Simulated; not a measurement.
# Br3PbCs, r2SCAN0: a self-consistent calculation at fixed positions

Program: an electronic-structure code (development build), plane waves with its own PAW datasets. The cell is strained, with displaced atoms. It was generated, and needn't be a real material.

## Input

Lengths are in Å, energies in eV and positions fractional. Keys for the starting density, mixing and convergence are left out.

```yaml
crystal:
  lattice:
    - [5.900817, 0.030213, -0.020177]
    - [0.030213, 5.831543, -0.09956]
    - [-0.020177, -0.09956, 6.081921]
  atoms:
    - { symbol: Br, position: [0.996804, 0.510117, 0.486082] }
    - { symbol: Br, position: [0.518841, 0.987511, 0.495823] }
    - { symbol: Br, position: [0.494411, 0.519677, 0.000305] }
    - { symbol: Pb, position: [0.516487, 0.501054, 0.495842] }
    - { symbol: Cs, position: [0.010608, 0.993431, 0.99842] }
kpoints:
  mp_grid: { grid: [2, 2, 2], shift: [0, 0, 0] }
magnetization:
  spin_polarized: false
scf:
  occupations: { method: fermi_dirac }
hamiltonian:
  pseudopotentials: { kind: paw }
  xc: r2scan0
basis:
  ecutwfc: 500
```

## Result

The hybrid ran on the mesh above. Its free energy and density were then corrected to a 3×3×3 mesh, by adding the change that an r2SCAN run showed between the two meshes.

- Free energy: -25988.8950 eV per cell, -5197.7790 eV per atom (its zero depends on the PAW datasets)
- Valence electrons: 44
- k-points at the start of the run: 8
- Spin: not polarised

Electrons near each atom are the smooth valence density's integral over a sphere (radii in Å: Br 1.40, Pb 1.40, Cs 1.40). The spheres may overlap, only waves up to 11 Å⁻¹ are summed, and the values aren't ionic charges.

| Atom | Electrons |
|---|---|
| Br 1 | 6.11 |
| Br 2 | 6.11 |
| Br 3 | 6.10 |
| Pb 4 | 11.81 |
| Cs 5 | 6.66 |

Long-wave Fourier components of the smooth valence density, as its integral over the cell times exp(-iG·r), in electrons:

| h k l | d, Å | Re | Im |
|---|---|---|---|
| 0 0 1 | 6.079 | -10.7 | -0.90 |
| 1 0 0 | 5.901 | -10.6 | 1.33 |
| 0 1 0 | 5.829 | -10.6 | 1.84 |
| 0 1 -1 | 4.279 | 10.0 | -0.52 |
| 1 0 -1 | 4.248 | 9.90 | -2.15 |
| 1 0 1 | 4.220 | 9.96 | -2.10 |
| 1 1 0 | 4.168 | 9.86 | -1.19 |
| 0 1 1 | 4.139 | 9.92 | 0.65 |
| 1 -1 0 | 4.126 | 9.84 | -0.23 |
| 1 1 -1 | 3.484 | 6.44 | -0.03 |
| 1 -1 1 | 3.445 | 6.09 | 0.79 |
| 1 1 1 | 3.393 | 6.02 | 0.42 |
| 1 -1 -1 | 3.384 | 5.87 | 0.36 |
| 0 0 2 | 3.040 | 19.5 | 1.10 |

This state isn't known to be the ground state.
